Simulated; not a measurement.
# PbCoO3, PBE0: a self-consistent calculation at fixed positions

Program: an electronic-structure code (development build), plane waves with its own PAW datasets. The cell is a known structure type with other elements put in, at an estimated volume. It was generated, and needn't be a real material.

## Input

Lengths are in Å, energies in eV and positions fractional. Keys for the starting density, mixing and convergence are left out.

```yaml
crystal:
  lattice:
    - [3.70922013, 0.0, 0.0]
    - [0.0, 3.70922013, 0.0]
    - [0.0, 0.0, 4.53488074]
  atoms:
    - { symbol: Pb, position: [0.0, 0.0, 0.0] }
    - { symbol: Co, position: [0.5, 0.5, 0.5677], spin: 3.0 }
    - { symbol: O, position: [0.5, 0.5, 0.2087] }
    - { symbol: O, position: [0.5, 0.0, 0.6919] }
    - { symbol: O, position: [0.0, 0.5, 0.6919] }
kpoints:
  mp_grid: { grid: [5, 5, 4], shift: [0, 0, 0] }
magnetization:
  spin_polarized: true
scf:
  occupations: { method: gaussian, width: 0.2958 }
hamiltonian:
  pseudopotentials: { kind: paw }
  xc: pbe0
basis:
  ecutwfc: 420
```

## Result

- Free energy: -18729.5444 eV per cell, -3745.9089 eV per atom (its zero depends on the PAW datasets)
- Energy extrapolated to zero smearing: -18729.5337 eV per cell
- Valence electrons: 49
- k-points at the start of the run: 18
- Spin: collinear
- Total spin moment of the cell: about 3.0 μB

Electrons near each atom are the smooth valence density's integral over a sphere (radii in Å: Pb 1.40, Co 1.39, O 0.95). The spheres may overlap, only waves up to 11 Å⁻¹ are summed, and the values aren't ionic charges. The spin moments are the program's own, from other spheres that don't overlap.

| Atom | Electrons | Spin moment, μB |
|---|---|---|
| Pb 1 | 11.93 | -0.03 |
| Co 2 | 17.93 | 2.36 |
| O 3 | 5.72 | 0.41 |
| O 4 | 5.72 | -0.08 |
| O 5 | 5.72 | -0.08 |

Long-wave Fourier components of the smooth valence density, as the integral over the cell of the density times exp(-iG·r), in electrons:

| h k l | d, Å | Re | Im |
|---|---|---|---|
| 0 0 1 | 4.535 | -5.42 | 10.7 |
| 0 1 0 | 3.709 | -9.46 | 0.00 |
| 1 0 0 | 3.709 | -9.46 | 0.00 |
| 0 1 1 | 2.871 | 17.0 | -0.78 |
| 0 1 -1 | 2.871 | 17.0 | 0.78 |
| 1 0 1 | 2.871 | 17.0 | -0.78 |
| 1 0 -1 | 2.871 | 17.0 | 0.78 |
| 1 1 0 | 2.623 | 13.8 | 0.00 |
| 1 -1 0 | 2.623 | 13.8 | 0.00 |
| 1 1 1 | 2.270 | -0.79 | -5.80 |
| 1 1 -1 | 2.270 | -0.79 | 5.80 |
| 1 -1 1 | 2.270 | -0.79 | -5.80 |
| 1 -1 -1 | 2.270 | -0.79 | 5.80 |
| 0 0 2 | 2.267 | 3.91 | -14.4 |

This state isn't known to be the ground state. A hybrid can settle in a wrong state on a partly filled d or f shell, so these values are doubtful.
